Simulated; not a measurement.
# Zr2Rh, a composed functional: a self-consistent calculation at fixed positions

Program: an electronic-structure code (development build), plane waves with its own PAW datasets. The cell is a known structure type with other elements put in, then strained and with its atoms displaced. It was generated, and needn't be a real material.

## Input

Lengths are in Å, energies in eV and positions fractional. Keys for the starting density, mixing and convergence are left out.

```yaml
crystal:
  lattice:
    - [-0.055449, 3.419449, 0.024432]
    - [3.138671, -0.055449, -0.086566]
    - [1.684096, 1.641785, -5.676299]
  atoms:
    - { symbol: Zr, position: [0.281292, 0.334946, 0.321234] }
    - { symbol: Zr, position: [0.604112, 0.619789, 0.672481] }
    - { symbol: Rh, position: [0.105721, 0.021561, 0.946697] }
kpoints:
  mp_grid: { grid: [4, 4, 2], shift: [0, 0, 0] }
magnetization:
  spin_polarized: false
scf:
  occupations: { method: gaussian, width: 0.0164 }
hamiltonian:
  pseudopotentials: { kind: paw }
  xc:
    exchange: pbe
    correlation: pbe
    exx: [{ coeff: 0.313, omega: 1.005 }, { coeff: 0.135 }]
basis:
  ecutwfc: 420
```

## Result

The hybrid ran on the mesh above. Its free energy and density were then corrected to a 6×6×3 mesh, by adding the change that a PBE run showed between the two meshes.

- Free energy: -14779.0022 eV per cell, -4926.3341 eV per atom (its zero depends on the PAW datasets)
- Valence electrons: 41
- k-points at the start of the run: 20
- Spin: not polarised

Electrons near each atom are the smooth valence density's integral over a sphere (radii in Å: Zr 1.40, Rh 1.40). The spheres may overlap, only waves up to 11 Å⁻¹ are summed, and the values aren't ionic charges.

| Atom | Electrons |
|---|---|
| Zr 1 | 10.00 |
| Zr 2 | 10.26 |
| Rh 3 | 16.39 |

Long-wave Fourier components of the smooth valence density, as its integral over the cell times exp(-iG·r), in electrons:

| h k l | d, Å | Re | Im |
|---|---|---|---|
| 0 0 1 | 5.639 | 5.32 | 4.73 |
| 1 0 0 | 3.283 | 2.64 | -9.55 |
| 1 0 1 | 3.259 | 4.66 | -6.27 |
| 0 1 1 | 3.062 | 5.84 | 1.31 |
| 0 1 0 | 2.980 | 3.42 | -2.48 |
| 0 0 2 | 2.819 | 1.55 | 6.14 |
| 1 0 -1 | 2.545 | 13.8 | -4.53 |
| 1 0 2 | 2.513 | 17.5 | 3.67 |
| 0 1 2 | 2.472 | 16.5 | 6.15 |
| 1 -1 0 | 2.349 | 15.2 | -2.43 |
| 0 1 -1 | 2.348 | 15.5 | -2.80 |
| 1 1 1 | 2.272 | 13.9 | 0.28 |
| 1 -1 -1 | 2.207 | 0.94 | -6.67 |
| 1 -1 1 | 2.132 | 4.90 | -1.91 |

This state isn't known to be the ground state.
